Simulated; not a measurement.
# ZrF4Ag2Cs2, a composed functional: a self-consistent calculation at fixed positions

Program: an electronic-structure code (development build), plane waves with its own PAW datasets. The cell is a known structure type with other elements put in, at an estimated volume. It was generated, and needn't be a real material.

## Input

Lengths are in Å, energies in eV and positions fractional. Keys for the starting density, mixing and convergence are left out.

```yaml
crystal:
  lattice:
    - [5.702891, 0.0, 0.0]
    - [2.851446, -6.644026, 0.0]
    - [0.0, 0.0, -5.711654]
  atoms:
    - { symbol: Zr, position: [0.0, 0.0, 0.0] }
    - { symbol: F, position: [0.13618, 0.21242, 0.24098] }
    - { symbol: F, position: [0.86382, 0.78758, 0.24098] }
    - { symbol: F, position: [0.3486, 0.78758, 0.75902] }
    - { symbol: F, position: [0.6514, 0.21242, 0.75902] }
    - { symbol: Ag, position: [0.0, 0.0, 0.5] }
    - { symbol: Ag, position: [0.5, 0.0, 0.0] }
    - { symbol: Cs, position: [0.5, 0.5, 0.2603] }
    - { symbol: Cs, position: [0.0, 0.5, 0.7397] }
kpoints:
  mp_grid: { grid: [2, 2, 2], shift: [0, 0, 0] }
magnetization:
  spin_polarized: false
scf:
  occupations: { method: fermi_dirac, width: 0.0562 }
hamiltonian:
  pseudopotentials: { kind: paw }
  xc: { preset: r2scan0, exx: 0.284 }
basis:
  ecutwfc: 500
```

## Result

The hybrid ran on the mesh above. Its free energy and density were then corrected to a 4×3×3 mesh, by adding the change that an r2SCAN run showed between the two meshes.

- Free energy: -34010.7866 eV per cell, -3778.9763 eV per atom (its zero depends on the PAW datasets)
- Valence electrons: 96
- k-points at the start of the run: 6
- Spin: not polarised

Electrons near each atom are the smooth valence density's integral over a sphere (radii in Å: Zr 1.40, F 0.96, Ag 1.40, Cs 1.40). The spheres may overlap, only waves up to 11 Å⁻¹ are summed, and the values aren't ionic charges.

| Atom | Electrons |
|---|---|
| Zr 1 | 9.82 |
| F 2 | 6.71 |
| F 3 | 6.71 |
| F 4 | 6.71 |
| F 5 | 6.71 |
| Ag 6 | 18.03 |
| Ag 7 | 18.06 |
| Cs 8 | 6.67 |
| Cs 9 | 6.67 |

Long-wave Fourier components of the smooth valence density, as its integral over the cell times exp(-iG·r), in electrons:

| h k l | d, Å | Re | Im |
|---|---|---|---|
| 0 1 0 | 6.644 | 37.5 | 0.00 |
| 0 0 1 | 5.712 | 9.91 | 0.00 |
| 1 0 0 | 5.241 | 9.84 | 0.00 |
| 1 1 0 | 5.241 | 9.84 | 0.00 |
| 0 1 1 | 4.331 | 8.99 | 0.00 |
| 0 1 -1 | 4.331 | 8.99 | 0.00 |
| 1 0 1 | 3.861 | -22.1 | -6.42 |
| 1 0 -1 | 3.861 | -22.1 | 6.42 |
| 1 1 1 | 3.861 | -22.1 | 6.42 |
| 1 1 -1 | 3.861 | -22.1 | -6.42 |
| 1 2 0 | 3.498 | 6.53 | 0.00 |
| 1 -1 0 | 3.498 | 6.53 | 0.00 |
| 0 2 0 | 3.322 | 20.4 | 0.00 |
| 1 2 1 | 2.983 | -19.4 | 25.8 |

This state isn't known to be the ground state.
